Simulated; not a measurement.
# NbBeF6, PBEsol with spin-orbit coupling: a self-consistent calculation at fixed positions

Program: an electronic-structure code (development build), plane waves with its own PAW datasets. The cell is a known structure type with other elements put in, at an estimated volume. It was generated, and needn't be a real material.

## Input

Lengths are in Å, energies in eV and positions fractional. Keys for the starting density, mixing and convergence are left out.

```yaml
crystal:
  lattice:
    - [0.0, 5.380867, 0.0]
    - [5.380867, 0.0, 0.0]
    - [2.690433, 2.690433, -4.104948]
  atoms:
    - { symbol: Nb, position: [0.0, 0.0, 0.0], spin: 1, spin_axis: [0.48068, 0.48068, -0.73341] }
    - { symbol: Be, position: [0.5, 0.5, 0.0] }
    - { symbol: F, position: [0.244, 0.244, 0.0] }
    - { symbol: F, position: [0.244, 0.756, 0.0] }
    - { symbol: F, position: [0.756, 0.756, 0.0] }
    - { symbol: F, position: [0.756, 0.244, 0.0] }
    - { symbol: F, position: [0.216, 0.216, 0.568] }
    - { symbol: F, position: [0.784, 0.784, 0.432] }
kpoints:
  mp_grid: { grid: [4, 4, 5], shift: [0.0, 0.0, 0.5] }
magnetization:
  noncollinear: true
  spin_orbit: true
scf:
  occupations: { method: fermi_dirac }
hamiltonian:
  pseudopotentials: { kind: paw_fr }
  xc: pbesol
basis:
  ecutwfc: 420
```

## Result

- Free energy: -9392.5754 eV per cell, -1174.0719 eV per atom (its zero depends on the PAW datasets)
- Energy extrapolated to zero smearing: -9392.5194 eV per cell
- Valence electrons: 57
- k-points at the start of the run: 27
- Spin: spinor wavefunctions
- Total spin moment of the cell: about (0.0, 0.0, -1.0) μB

Electrons near each atom are the smooth valence density's integral over a sphere (radii in Å: Nb 1.40, Be 1.31, F 0.96). The spheres may overlap, only waves up to 11 Å⁻¹ are summed, and the values aren't ionic charges. The spin moments are the program's own, under a smooth weight round each atom that overlaps its neighbours', so an atom can show some of a neighbour's spin and they needn't add up to the total.

| Atom | Electrons | Spin moment (x, y, z), μB |
|---|---|---|
| Nb 1 | 13.59 | 0.01, 0.01, -0.60 |
| Be 2 | 1.42 | 0.00, 0.00, -0.02 |
| F 3 | 6.79 | 0.00, 0.00, -0.11 |
| F 4 | 6.79 | 0.00, 0.00, -0.11 |
| F 5 | 6.79 | 0.00, 0.00, -0.11 |
| F 6 | 6.79 | 0.00, 0.00, -0.11 |
| F 7 | 6.82 | 0.00, 0.00, -0.06 |
| F 8 | 6.82 | 0.00, 0.00, -0.06 |

Long-wave Fourier components of the smooth valence density, as its integral over the cell times exp(-iG·r), in electrons:

| h k l | d, Å | Re | Im |
|---|---|---|---|
| 0 1 0 | 4.500 | 12.1 | 0.00 |
| 1 0 0 | 4.500 | 12.1 | 0.00 |
| 0 1 1 | 4.500 | 12.1 | 0.00 |
| 1 0 1 | 4.500 | 12.1 | 0.00 |
| 0 0 1 | 4.105 | 22.8 | 0.00 |
| 1 -1 0 | 3.805 | 20.8 | 0.00 |
| 1 1 1 | 3.805 | 20.8 | 0.00 |
| 1 1 0 | 2.791 | -3.11 | 0.00 |
| 1 -1 1 | 2.791 | -3.11 | 0.00 |
| 1 -1 -1 | 2.791 | -3.11 | 0.00 |
| 1 1 2 | 2.791 | -3.11 | 0.00 |
| 0 2 1 | 2.690 | -4.15 | 0.00 |
| 2 0 1 | 2.690 | -4.15 | 0.00 |
| 0 1 -1 | 2.439 | 0.15 | 0.00 |

This state isn't known to be the ground state.
